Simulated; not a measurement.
# W2Bi4, PBE: a self-consistent calculation at fixed positions

Program: an electronic-structure code (development build), plane waves with its own PAW datasets. The cell is a known structure type with other elements put in, then strained and with its atoms displaced. It was generated, and needn't be a real material.

## Input

Lengths are in Å, energies in eV and positions fractional. Keys for the starting density, mixing and convergence are left out.

```yaml
crystal:
  lattice:
    - [-3.223078, 3.401792, 2.604842]
    - [3.289877, -3.499132, 2.796721]
    - [3.089839, 3.365893, -2.718632]
  atoms:
    - { symbol: W, position: [0.233524, 0.243589, 0.011557] }
    - { symbol: W, position: [0.723155, 0.735605, 0.001725] }
    - { symbol: Bi, position: [0.656106, 0.137504, 0.8058] }
    - { symbol: Bi, position: [0.143921, 0.337847, 0.491414] }
    - { symbol: Bi, position: [0.329372, 0.8314, 0.178029] }
    - { symbol: Bi, position: [0.837762, 0.643121, 0.501985] }
kpoints:
  mp_grid: { grid: [4, 4, 4], shift: [0.0, 0.5, 0.5] }
magnetization:
  spin_polarized: false
scf:
  occupations: { method: fermi_dirac, width: 0.0487 }
  lower_state_search: "off"
hamiltonian:
  pseudopotentials: { kind: paw }
  xc: pbe
basis:
  ecutwfc: 420
```

## Result

- Free energy: -70348.8516 eV per cell, -11724.8086 eV per atom (its zero depends on the PAW datasets)
- Energy extrapolated to zero smearing: -70348.8351 eV per cell
- Valence electrons: 88
- k-points at the start of the run: 32
- Spin: not polarised

Electrons near each atom are the smooth valence density's integral over a sphere (radii in Å: W 1.40, Bi 1.40). The spheres may overlap, only waves up to 11 Å⁻¹ are summed, and the values aren't ionic charges.

| Atom | Electrons |
|---|---|
| W 1 | 12.84 |
| W 2 | 12.81 |
| Bi 3 | 13.15 |
| Bi 4 | 13.24 |
| Bi 5 | 13.18 |
| Bi 6 | 13.18 |

Long-wave Fourier components of the smooth valence density, as its integral over the cell times exp(-iG·r), in electrons:

| h k l | d, Å | Re | Im |
|---|---|---|---|
| 1 -1 0 | 4.733 | 6.56 | 2.67 |
| 0 0 1 | 4.548 | 7.40 | -0.90 |
| 0 1 -1 | 4.290 | 1.61 | -0.02 |
| 0 1 0 | 4.168 | -0.58 | 0.41 |
| 1 0 0 | 4.150 | 0.48 | 0.10 |
| 1 0 -1 | 4.072 | 0.82 | -0.48 |
| 1 -1 1 | 3.380 | 3.26 | 0.41 |
| 1 -1 -1 | 3.187 | 3.93 | 2.53 |
| 1 1 -1 | 2.699 | 15.2 | -0.51 |
| 1 -2 1 | 2.695 | 20.1 | -1.21 |
| 1 -2 0 | 2.614 | -21.4 | 2.05 |
| 0 1 -2 | 2.601 | -21.0 | -0.04 |
| 2 -1 0 | 2.601 | 18.5 | 0.57 |
| 1 0 1 | 2.561 | -21.4 | -1.93 |

This state isn't known to be the ground state.
